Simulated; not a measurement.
# Tl6Ho2, PBE: a self-consistent calculation at fixed positions

Program: an electronic-structure code (development build), plane waves with its own PAW datasets. The cell is a known structure type with other elements put in, at an estimated volume. It was generated, and needn't be a real material.

## Input

Lengths are in Å, energies in eV and positions fractional. Keys for the starting density, mixing and convergence are left out.

```yaml
crystal:
  lattice:
    - [4.701992, 0.0, 0.0]
    - [0.0, 9.403984, 0.0]
    - [0.0, 0.0, 4.701992]
  atoms:
    - { symbol: Tl, position: [0.0, 0.25, 0.5] }
    - { symbol: Tl, position: [0.0, 0.75, 0.5] }
    - { symbol: Tl, position: [0.5, 0.0, 0.5] }
    - { symbol: Tl, position: [0.5, 0.5, 0.5] }
    - { symbol: Tl, position: [0.5, 0.25, 0.0] }
    - { symbol: Tl, position: [0.5, 0.75, 0.0] }
    - { symbol: Ho, position: [0.0, 0.0, 0.0], spin: 4.0 }
    - { symbol: Ho, position: [0.0, 0.5, 0.0], spin: -4.0 }
kpoints:
  mp_grid: { grid: [4, 2, 4], shift: [0.0, 0.5, 0.0] }
magnetization:
  spin_polarized: true
scf:
  occupations: { method: fermi_dirac }
hamiltonian:
  pseudopotentials: { kind: paw }
  xc: pbe
basis:
  ecutwfc: 420
```

## Result

- Free energy: -91305.5152 eV per cell, -11413.1894 eV per atom (its zero depends on the PAW datasets)
- Energy extrapolated to zero smearing: -91305.3484 eV per cell
- Valence electrons: 120
- k-points at the start of the run: 16 (the crystal's symmetry wasn't imposed)
- Spin: collinear
- Total spin moment of the cell: about 0.0 μB

Electrons near each atom are the smooth valence density's integral over a sphere (radii in Å: Tl 1.40, Ho 1.40). The spheres may overlap, only waves up to 11 Å⁻¹ are summed, and the values aren't ionic charges. The spin moments are the program's own, from other spheres that don't overlap.

| Atom | Electrons | Spin moment, μB |
|---|---|---|
| Tl 1 | 11.34 | 0.00 |
| Tl 2 | 11.34 | 0.00 |
| Tl 3 | 11.34 | 0.00 |
| Tl 4 | 11.34 | 0.00 |
| Tl 5 | 11.34 | 0.00 |
| Tl 6 | 11.34 | 0.00 |
| Ho 7 | 18.86 | 3.49 |
| Ho 8 | 18.86 | -3.49 |

Long-wave Fourier components of the smooth valence density, as its integral over the cell times exp(-iG·r), in electrons:

| h k l | d, Å | Re | Im |
|---|---|---|---|
| 0 0 1 | 4.702 | 14.4 | 0.00 |
| 0 2 0 | 4.702 | 14.4 | 0.00 |
| 1 0 0 | 4.702 | 14.4 | 0.00 |
| 0 2 1 | 3.325 | 13.4 | 0.00 |
| 0 2 -1 | 3.325 | 13.4 | 0.00 |
| 1 0 1 | 3.325 | 13.4 | 0.00 |
| 1 0 -1 | 3.325 | 13.4 | 0.00 |
| 1 2 0 | 3.325 | 13.4 | 0.00 |
| 1 -2 0 | 3.325 | 13.4 | 0.00 |
| 1 2 1 | 2.715 | 61.9 | 0.00 |
| 1 2 -1 | 2.715 | 61.9 | 0.00 |
| 1 -2 1 | 2.715 | 61.9 | 0.00 |
| 1 -2 -1 | 2.715 | 61.9 | 0.00 |
| 0 0 2 | 2.351 | 52.3 | 0.00 |

This state isn't known to be the ground state. An open f shell has many self-consistent states, and a run often ends in a higher one.
